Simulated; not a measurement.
# Rh4As2, r2SCAN: a self-consistent calculation at fixed positions

Program: an electronic-structure code (development build), plane waves with its own PAW datasets. The cell is a known structure type with other elements put in, then strained and with its atoms displaced. It was generated, and needn't be a real material.

## Input

Lengths are in Å, energies in eV and positions fractional. Keys for the starting density, mixing and convergence are left out.

```yaml
crystal:
  lattice:
    - [0.047567, 4.131757, -0.041075]
    - [4.147234, 0.047567, 0.005202]
    - [2.088599, 2.159162, -7.077941]
  atoms:
    - { symbol: Rh, position: [0.491094, 0.001876, 0.004591] }
    - { symbol: Rh, position: [0.95816, 0.497496, 0.016787] }
    - { symbol: Rh, position: [0.334959, 0.318838, 0.335721] }
    - { symbol: Rh, position: [0.683617, 0.666409, 0.644847] }
    - { symbol: As, position: [0.133354, 0.153446, 0.723849] }
    - { symbol: As, position: [0.89556, 0.85147, 0.258562] }
kpoints:
  mp_grid: { grid: [5, 5, 3], shift: [0.0, 0.0, 0.0] }
magnetization:
  spin_polarized: false
scf:
  occupations: { method: fermi_dirac }
  lower_state_search: "off"
hamiltonian:
  pseudopotentials: { kind: paw }
  xc: r2scan
basis:
  ecutwfc: 500
```

## Result

- Free energy: -35387.6386 eV per cell, -5897.9398 eV per atom (its zero depends on the PAW datasets)
- Energy extrapolated to zero smearing: -35387.5051 eV per cell
- Valence electrons: 98
- k-points at the start of the run: 38
- Spin: not polarised

Electrons near each atom are the smooth valence density's integral over a sphere (radii in Å: Rh 1.40, As 1.40). The spheres may overlap, only waves up to 11 Å⁻¹ are summed, and the values aren't ionic charges.

| Atom | Electrons |
|---|---|
| Rh 1 | 15.97 |
| Rh 2 | 15.97 |
| Rh 3 | 15.83 |
| Rh 4 | 15.79 |
| As 5 | 13.76 |
| As 6 | 13.89 |

Long-wave Fourier components of the smooth valence density, as the integral over the cell of the density times exp(-iG·r), in electrons:

| h k l | d, Å | Re | Im |
|---|---|---|---|
| 0 0 1 | 7.059 | 10.5 | -3.32 |
| 1 0 1 | 3.986 | 1.36 | 1.14 |
| 0 1 0 | 3.981 | 1.62 | -1.11 |
| 0 1 1 | 3.975 | 5.19 | 0.01 |
| 1 0 0 | 3.943 | 4.73 | 1.77 |
| 0 0 2 | 3.530 | -6.14 | -6.70 |
| 1 0 2 | 3.135 | 4.27 | 1.65 |
| 0 1 -1 | 3.115 | 4.22 | -0.21 |
| 0 1 2 | 3.107 | 6.61 | 3.64 |
| 1 0 -1 | 3.074 | 5.65 | 2.65 |
| 1 1 1 | 2.961 | 19.9 | -1.95 |
| 1 -1 0 | 2.893 | 19.2 | -6.88 |
| 1 1 2 | 2.742 | -32.2 | -1.73 |
| 1 1 0 | 2.718 | -32.8 | -2.75 |

This state isn't known to be the ground state.
